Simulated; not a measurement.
# Tl4S3, a composed functional: a self-consistent calculation at fixed positions

Program: an electronic-structure code (development build), plane waves with its own PAW datasets. The cell is a crystal's, with a point defect. It was generated, and needn't be a real material.

## Input

Lengths are in Å, energies in eV and positions fractional. Keys for the starting density, mixing and convergence are left out.

```yaml
crystal:
  lattice:
    - [-3.970683, 3.969834, 3.390033]
    - [3.997938, -3.892845, 3.333087]
    - [3.943973, 3.866135, -3.301881]
  atoms:
    - { symbol: Tl, position: [0.753005, 0.24882, 0.503058] }
    - { symbol: Tl, position: [0.24042, 0.73598, 0.495311] }
    - { symbol: Tl, position: [0.251365, 0.253942, 0.007185] }
    - { symbol: Tl, position: [0.757465, 0.752883, 0.996475] }
    - { symbol: S, position: [0.680103, 0.18244, 0.869584] }
    - { symbol: S, position: [0.329069, 0.82711, 0.145224] }
    - { symbol: S, position: [0.818121, 0.674867, 0.495138] }
kpoints:
  mp_grid: { grid: [4, 4, 3], shift: [0.0, 0.5, 0.5] }
magnetization:
  spin_polarized: false
scf:
  occupations: { method: cold, width: 0.016 }
  lower_state_search: "off"
hamiltonian:
  pseudopotentials: { kind: paw }
  xc: { exchange: b88, correlation: pbe }
basis:
  ecutwfc: 420
```

## Result

- Free energy: -48664.8246 eV per cell, -6952.1178 eV per atom (its zero depends on the PAW datasets)
- Energy extrapolated to zero smearing: -48664.8246 eV per cell
- Valence electrons: 70
- k-points at the start of the run: 24
- Spin: not polarised

Electrons near each atom are the smooth valence density's integral over a sphere (radii in Å: Tl 1.40, S 1.32). The spheres may overlap, only waves up to 11 Å⁻¹ are summed, and the values aren't ionic charges.

| Atom | Electrons |
|---|---|
| Tl 1 | 11.26 |
| Tl 2 | 11.26 |
| Tl 3 | 11.14 |
| Tl 4 | 11.14 |
| S 5 | 5.15 |
| S 6 | 5.18 |
| S 7 | 5.20 |

Long-wave Fourier components of the smooth valence density, as its integral over the cell times exp(-iG·r), in electrons:

| h k l | d, Å | Re | Im |
|---|---|---|---|
| 1 -1 0 | 5.597 | -6.68 | -3.30 |
| 0 0 1 | 5.558 | 1.41 | -0.77 |
| 1 0 0 | 5.160 | -1.03 | 4.40 |
| 0 1 0 | 5.151 | 1.03 | 4.04 |
| 1 0 -1 | 5.110 | 2.26 | -4.13 |
| 0 1 -1 | 5.045 | -0.73 | -4.27 |
| 1 -1 -1 | 3.971 | 27.8 | 2.26 |
| 1 -1 1 | 3.917 | 27.6 | 2.30 |
| 1 1 -1 | 3.361 | -21.1 | -0.44 |
| 0 1 1 | 3.149 | 7.35 | -2.82 |
| 2 -1 -1 | 3.144 | -3.60 | -0.66 |
| 2 -1 0 | 3.142 | 5.41 | 0.60 |
| 1 0 1 | 3.138 | -7.75 | -2.15 |
| 1 -2 0 | 3.136 | -4.93 | -0.69 |

This state isn't known to be the ground state.
